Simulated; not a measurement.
# Rb3K3F, LDA: a self-consistent calculation at fixed positions

Program: an electronic-structure code (development build), plane waves with its own PAW datasets. The system is an isolated atom, molecule or cluster in a periodic box.

## Input

Lengths are in Å, energies in eV and positions fractional. Keys for the starting density, mixing and convergence are left out.

```yaml
crystal:
  lattice:
    - [16.281924, 0.0, 0.0]
    - [0.0, 16.281924, 0.0]
    - [0.0, 0.0, 16.281924]
  atoms:
    - { symbol: Rb, position: [0.5, 0.5, 0.5] }
    - { symbol: K, position: [0.630355095, 0.630355095, 0.369644905] }
    - { symbol: K, position: [0.369644905, 0.630355095, 0.630355095] }
    - { symbol: Rb, position: [0.23928981, 0.5, 0.5] }
    - { symbol: K, position: [0.630355095, 0.369644905, 0.630355095] }
    - { symbol: F, position: [0.630355095, 0.515642611, 0.630355095] }
    - { symbol: Rb, position: [0.76071019, 0.5, 0.5] }
kpoints:
  mp_grid: { grid: [1, 1, 1], shift: [0.0, 0.0, 0.0] }
magnetization:
  spin_polarized: false
scf:
  occupations: { method: fermi_dirac }
  lower_state_search: "off"
hamiltonian:
  pseudopotentials: { kind: paw }
  xc: lda
basis:
  ecutwfc: 420
```

## Result

- Free energy: -14792.9661 eV per cell, -2113.2809 eV per atom (its zero depends on the PAW datasets)
- Energy extrapolated to zero smearing: -14792.8508 eV per cell
- Valence electrons: 61
- k-points at the start of the run: 1
- Spin: not polarised

Electrons near each atom are the smooth valence density's integral over a sphere (radii in Å: Rb 1.40, K 1.40, F 0.96). The spheres may overlap, only waves up to 11 Å⁻¹ are summed, and the values aren't ionic charges.

| Atom | Electrons |
|---|---|
| Rb 1 | 7.44 |
| K 2 | 7.81 |
| K 3 | 7.80 |
| Rb 4 | 7.43 |
| K 5 | 7.85 |
| F 6 | 6.62 |
| Rb 7 | 7.43 |

Long-wave Fourier components of the smooth valence density, as its integral over the cell times exp(-iG·r), in electrons:

| h k l | d, Å | Re | Im |
|---|---|---|---|
| 0 0 1 | 16.282 | -48.7 | 11.5 |
| 0 1 0 | 16.282 | -50.9 | 7.11 |
| 1 0 0 | 16.282 | -30.2 | 11.6 |
| 0 1 1 | 11.513 | 45.7 | -14.1 |
| 0 1 -1 | 11.513 | 37.7 | 4.65 |
| 1 0 1 | 11.513 | 23.3 | -15.4 |
| 1 0 -1 | 11.513 | 21.7 | -0.12 |
| 1 1 0 | 11.513 | 28.0 | -14.1 |
| 1 -1 0 | 11.513 | 20.0 | -4.73 |
| 1 1 1 | 9.400 | -22.9 | 24.8 |
| 1 1 -1 | 9.400 | -19.0 | -5.94 |
| 1 -1 1 | 9.400 | -12.2 | 0.37 |
| 1 -1 -1 | 9.400 | -18.8 | 5.98 |
| 0 0 2 | 8.141 | 21.4 | -15.0 |

This state isn't known to be the ground state.
